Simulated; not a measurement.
# Ca2Al2F8O4, PBE: a self-consistent calculation at fixed positions

Program: an electronic-structure code (development build), plane waves with its own PAW datasets. The cell is strained, with displaced atoms. It was generated, and needn't be a real material.

## Input

Lengths are in Å, energies in eV and positions fractional. Keys for the starting density, mixing and convergence are left out.

```yaml
crystal:
  lattice:
    - [4.936568, 0.004469, 0.001497]
    - [-2.32956, 6.398783, -0.018562]
    - [-0.590224, -1.669342, 6.762607]
  atoms:
    - { symbol: Ca, position: [0.36117, 0.387472, 0.221988] }
    - { symbol: Ca, position: [0.639918, 0.608844, 0.775683] }
    - { symbol: Al, position: [0.99814, 0.826934, 0.334633] }
    - { symbol: Al, position: [0.002702, 0.167968, 0.662395] }
    - { symbol: F, position: [0.236867, 0.689971, 0.29785] }
    - { symbol: F, position: [0.767961, 0.310523, 0.705089] }
    - { symbol: F, position: [0.205946, 0.019554, 0.203865] }
    - { symbol: F, position: [0.801597, 0.974911, 0.793227] }
    - { symbol: F, position: [0.730145, 0.680901, 0.119424] }
    - { symbol: F, position: [0.27556, 0.330254, 0.89257] }
    - { symbol: F, position: [0.233467, 0.374102, 0.545202] }
    - { symbol: F, position: [0.759684, 0.624936, 0.460286] }
    - { symbol: O, position: [0.78213, 0.255793, 0.153448] }
    - { symbol: O, position: [0.221338, 0.745528, 0.847873] }
    - { symbol: O, position: [0.217845, 0.997165, 0.583851] }
    - { symbol: O, position: [0.780232, 0.000318, 0.403297] }
kpoints:
  mp_grid: { grid: [4, 3, 3], shift: [0.0, 0.0, 0.0] }
magnetization:
  spin_polarized: false
scf:
  occupations: { method: fermi_dirac }
  lower_state_search: "off"
hamiltonian:
  pseudopotentials: { kind: paw }
  xc: pbe
basis:
  ecutwfc: 420
```

## Result

- Free energy: -13448.9928 eV per cell, -840.5621 eV per atom (its zero depends on the PAW datasets)
- Energy extrapolated to zero smearing: -13448.6731 eV per cell
- Valence electrons: 106
- k-points at the start of the run: 19
- Spin: not polarised

Electrons near each atom are the smooth valence density's integral over a sphere (radii in Å: Ca 1.40, Al 1.40, F 0.96, O 0.95). The spheres may overlap, only waves up to 11 Å⁻¹ are summed, and the values aren't ionic charges.

| Atom | Electrons |
|---|---|
| Ca 1 | 8.46 |
| Ca 2 | 8.45 |
| Al 3 | 4.52 |
| Al 4 | 4.24 |
| F 5 | 6.75 |
| F 6 | 6.74 |
| F 7 | 6.69 |
| F 8 | 6.70 |
| F 9 | 6.77 |
| F 10 | 6.75 |
| F 11 | 6.74 |
| F 12 | 6.74 |
| O 13 | 5.14 |
| O 14 | 5.14 |
| O 15 | 5.46 |
| O 16 | 5.43 |

Long-wave Fourier components of the smooth valence density, as its integral over the cell times exp(-iG·r), in electrons:

| h k l | d, Å | Re | Im |
|---|---|---|---|
| 0 0 1 | 6.758 | -5.21 | -0.50 |
| 0 1 0 | 6.210 | -7.18 | 0.40 |
| 0 1 -1 | 5.250 | -6.29 | 0.36 |
| 1 0 0 | 4.577 | 1.39 | -0.04 |
| 1 -1 0 | 4.570 | 20.8 | 0.12 |
| 1 0 -1 | 4.118 | 4.13 | -0.61 |
| 0 1 1 | 4.104 | 1.45 | -0.98 |
| 1 -1 1 | 3.810 | -4.11 | 0.18 |
| 1 -1 -1 | 3.762 | 5.29 | 0.14 |
| 1 0 1 | 3.529 | -12.6 | 0.07 |
| 0 0 2 | 3.379 | -19.2 | -0.32 |
| 0 1 -2 | 3.326 | 11.5 | -0.67 |
| 1 1 -1 | 3.176 | -1.54 | 0.46 |
| 1 1 0 | 3.171 | 4.91 | 0.01 |

This state isn't known to be the ground state.
